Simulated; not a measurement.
# Ti8Tb2Li2, r2SCAN: a self-consistent calculation at fixed positions

Program: an electronic-structure code (development build), plane waves with its own PAW datasets. The cell is a known structure type with other elements put in, at an estimated volume. It was generated, and needn't be a real material.

## Input

Lengths are in Å, energies in eV and positions fractional. Keys for the starting density, mixing and convergence are left out.

```yaml
crystal:
  lattice:
    - [4.1280369, 0.0, 6.57112137]
    - [-2.06401845, 3.57498626, 0.0]
    - [4.1280369, 0.0, -6.57112137]
  atoms:
    - { symbol: Ti, position: [0.444595, 0.3333, 0.222105], spin: 1.0 }
    - { symbol: Ti, position: [0.944595, 0.3333, 0.722105], spin: 1.0 }
    - { symbol: Ti, position: [0.222055, 0.3333, 0.444545], spin: 1.0 }
    - { symbol: Ti, position: [0.722055, 0.3333, 0.944545], spin: 1.0 }
    - { symbol: Ti, position: [0.320845, 0.6667, 0.012455], spin: 1.0 }
    - { symbol: Ti, position: [0.820845, 0.6667, 0.512455], spin: 1.0 }
    - { symbol: Ti, position: [0.012505, 0.6667, 0.320895], spin: 1.0 }
    - { symbol: Ti, position: [0.512505, 0.6667, 0.820895], spin: 1.0 }
    - { symbol: Tb, position: [0.0, 0.0, 0.0], spin: 6.0 }
    - { symbol: Tb, position: [0.5, 0.0, 0.5], spin: 6.0 }
    - { symbol: Li, position: [0.25, 0.0, 0.75] }
    - { symbol: Li, position: [0.75, 0.0, 0.25] }
kpoints:
  mp_grid: { grid: [3, 5, 3], shift: [0.0, 0.5, 0.0] }
magnetization:
  spin_polarized: true
scf:
  occupations: { method: fermi_dirac, width: 0.0896 }
hamiltonian:
  pseudopotentials: { kind: paw }
  xc: r2scan
basis:
  ecutwfc: 500
```

## Result

- Free energy: -40347.9583 eV per cell, -3362.3299 eV per atom (its zero depends on the PAW datasets)
- Energy extrapolated to zero smearing: -40347.7679 eV per cell
- Valence electrons: 140
- k-points at the start of the run: 23
- Spin: collinear
- Total spin moment of the cell: about 4.0 μB

Electrons near each atom are the smooth valence density's integral over a sphere (radii in Å: Ti 1.40, Tb 1.40, Li 1.40). The spheres may overlap, only waves up to 11 Å⁻¹ are summed, and the values aren't ionic charges. The spin moments are the program's own, from other spheres that don't overlap.

| Atom | Electrons | Spin moment, μB |
|---|---|---|
| Ti 1 | 11.31 | -0.83 |
| Ti 2 | 11.31 | -0.83 |
| Ti 3 | 11.31 | -0.83 |
| Ti 4 | 11.31 | -0.83 |
| Ti 5 | 11.26 | -0.87 |
| Ti 6 | 11.26 | -0.87 |
| Ti 7 | 11.26 | -0.87 |
| Ti 8 | 11.26 | -0.87 |
| Tb 9 | 17.17 | 6.29 |
| Tb 10 | 17.17 | 6.29 |
| Li 11 | 3.19 | -0.01 |
| Li 12 | 3.19 | -0.01 |

Long-wave Fourier components of the smooth valence density, as its integral over the cell times exp(-iG·r), in electrons:

| h k l | d, Å | Re | Im |
|---|---|---|---|
| 1 0 -1 | 6.571 | 20.3 | 0.00 |
| 0 1 0 | 3.575 | -2.92 | -0.04 |
| 1 0 1 | 3.575 | -2.92 | 0.03 |
| 1 -1 1 | 3.575 | -2.94 | -0.04 |
| 2 0 -2 | 3.286 | -24.1 | 0.00 |
| 1 1 -1 | 3.140 | 22.6 | -13.9 |
| 1 -1 -1 | 3.140 | 22.6 | 13.9 |
| 2 0 0 | 3.140 | 22.6 | 13.9 |
| 0 0 2 | 3.140 | 22.6 | 13.9 |
| 0 1 -2 | 3.140 | 22.6 | 13.9 |
| 2 -1 0 | 3.140 | 22.6 | -13.9 |
| 2 1 -2 | 2.419 | 42.3 | 4.12 |
| 2 -1 -2 | 2.419 | 42.3 | -4.12 |
| 1 0 -3 | 2.419 | 42.3 | 4.12 |

This state isn't known to be the ground state. An open f shell has many self-consistent states, and a run often ends in a higher one.
